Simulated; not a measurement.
# PNi2As2, a composed functional: a self-consistent calculation at fixed positions

Program: an electronic-structure code (development build), plane waves with its own PAW datasets. The cell is a known structure type with other elements put in, then strained and with its atoms displaced. It was generated, and needn't be a real material.

## Input

Lengths are in Å, energies in eV and positions fractional. Keys for the starting density, mixing and convergence are left out.

```yaml
crystal:
  lattice:
    - [-0.011096, 3.544059, -0.001601]
    - [3.741966, -0.011096, 0.099793]
    - [1.719238, 1.768828, -4.973248]
  atoms:
    - { symbol: P, position: [0.979199, 0.96634, 0.994633] }
    - { symbol: Ni, position: [0.714617, 0.265327, 0.50304] }
    - { symbol: Ni, position: [0.267729, 0.770819, 0.485457] }
    - { symbol: As, position: [0.295926, 0.364519, 0.30048] }
    - { symbol: As, position: [0.586008, 0.632008, 0.728501] }
kpoints:
  mp_grid: { grid: [5, 5, 4], shift: [0.5, 0.5, 0.5] }
magnetization:
  spin_polarized: false
scf:
  occupations: { method: gaussian, width: 0.1256 }
  lower_state_search: "off"
hamiltonian:
  pseudopotentials: { kind: paw }
  xc: { exchange: r2scan, correlation: pbe }
basis:
  ecutwfc: 500
```

## Result

- Free energy: -22171.8155 eV per cell, -4434.3631 eV per atom (its zero depends on the PAW datasets)
- Energy extrapolated to zero smearing: -22171.8067 eV per cell
- Valence electrons: 71
- k-points at the start of the run: 50
- Spin: not polarised

Electrons near each atom are the smooth valence density's integral over a sphere (radii in Å: P 1.39, Ni 1.38, As 1.40). The spheres may overlap, only waves up to 11 Å⁻¹ are summed, and the values aren't ionic charges.

| Atom | Electrons |
|---|---|
| P 1 | 4.15 |
| Ni 2 | 19.06 |
| Ni 3 | 19.01 |
| As 4 | 15.34 |
| As 5 | 15.00 |

Long-wave Fourier components of the smooth valence density, as its integral over the cell times exp(-iG·r), in electrons:

| h k l | d, Å | Re | Im |
|---|---|---|---|
| 0 0 1 | 5.017 | -34.4 | -0.54 |
| 0 1 0 | 3.568 | -12.1 | 0.26 |
| 0 1 1 | 3.440 | -9.25 | 1.45 |
| 1 0 1 | 3.342 | -7.77 | -3.10 |
| 1 0 0 | 3.341 | -14.9 | -4.74 |
| 1 -1 0 | 2.579 | -6.71 | 2.08 |
| 0 1 -1 | 2.564 | 15.0 | 2.06 |
| 1 1 1 | 2.564 | -6.76 | 6.14 |
| 0 0 2 | 2.508 | 10.1 | 4.76 |
| 1 0 2 | 2.433 | 14.6 | 2.91 |
| 1 0 -1 | 2.432 | 20.3 | 7.15 |
| 0 1 2 | 2.426 | 14.3 | -2.35 |
| 1 -1 1 | 2.331 | 21.3 | 4.02 |
| 1 1 0 | 2.319 | 21.0 | -2.26 |

This state isn't known to be the ground state.
